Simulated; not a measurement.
# PtGd, PBE: a self-consistent calculation at fixed positions

Program: an electronic-structure code (development build), plane waves with its own PAW datasets. The system is an isolated atom, molecule or cluster in a periodic box.

## Input

Lengths are in Å, energies in eV and positions fractional. Keys for the starting density, mixing and convergence are left out.

```yaml
crystal:
  lattice:
    - [8.095803, 0.0, 0.0]
    - [0.0, 10.398717, 0.0]
    - [0.0, 0.0, 7.462605]
  atoms:
    - { symbol: Pt, position: [0.209463, 0.634732, 0.284048] }
    - { symbol: Gd, position: [0.322187, 0.87189, 0.077638] }
kpoints:
  mp_grid: { grid: [1, 1, 1], shift: [0.0, 0.0, 0.0] }
magnetization:
  spin_polarized: false
scf:
  occupations: { method: fermi_dirac }
  lower_state_search: "off"
hamiltonian:
  pseudopotentials: { kind: paw }
  xc: pbe
basis:
  ecutwfc: 420
```

## Result

- Free energy: -21843.7551 eV per cell, -10921.8775 eV per atom (its zero depends on the PAW datasets)
- Energy extrapolated to zero smearing: -21843.2148 eV per cell
- Valence electrons: 36
- k-points at the start of the run: 1
- Spin: not polarised

Electrons near each atom are the smooth valence density's integral over a sphere (radii in Å: Pt 1.40, Gd 1.40). The spheres may overlap, only waves up to 11 Å⁻¹ are summed, and the values aren't ionic charges.

| Atom | Electrons |
|---|---|
| Pt 1 | 16.66 |
| Gd 2 | 15.78 |

Long-wave Fourier components of the smooth valence density, as its integral over the cell times exp(-iG·r), in electrons:

| h k l | d, Å | Re | Im |
|---|---|---|---|
| 0 1 0 | 10.399 | -0.19 | 25.2 |
| 1 0 0 | 8.096 | -2.74 | -30.9 |
| 0 0 1 | 7.463 | 10.4 | -23.9 |
| 1 1 0 | 6.388 | 14.5 | -0.86 |
| 1 -1 0 | 6.388 | -29.0 | 2.58 |
| 0 1 1 | 6.063 | 28.3 | 12.5 |
| 0 1 -1 | 6.063 | -5.66 | 1.58 |
| 1 0 1 | 5.487 | -27.3 | -9.27 |
| 1 0 -1 | 5.487 | 14.5 | -7.69 |
| 0 2 0 | 5.199 | -2.70 | -0.80 |
| 1 1 1 | 4.853 | 8.27 | -24.7 |
| 1 1 -1 | 4.853 | -3.33 | -3.50 |
| 1 -1 1 | 4.853 | -4.56 | 14.0 |
| 1 -1 -1 | 4.853 | -13.5 | -24.4 |

This state isn't known to be the ground state.
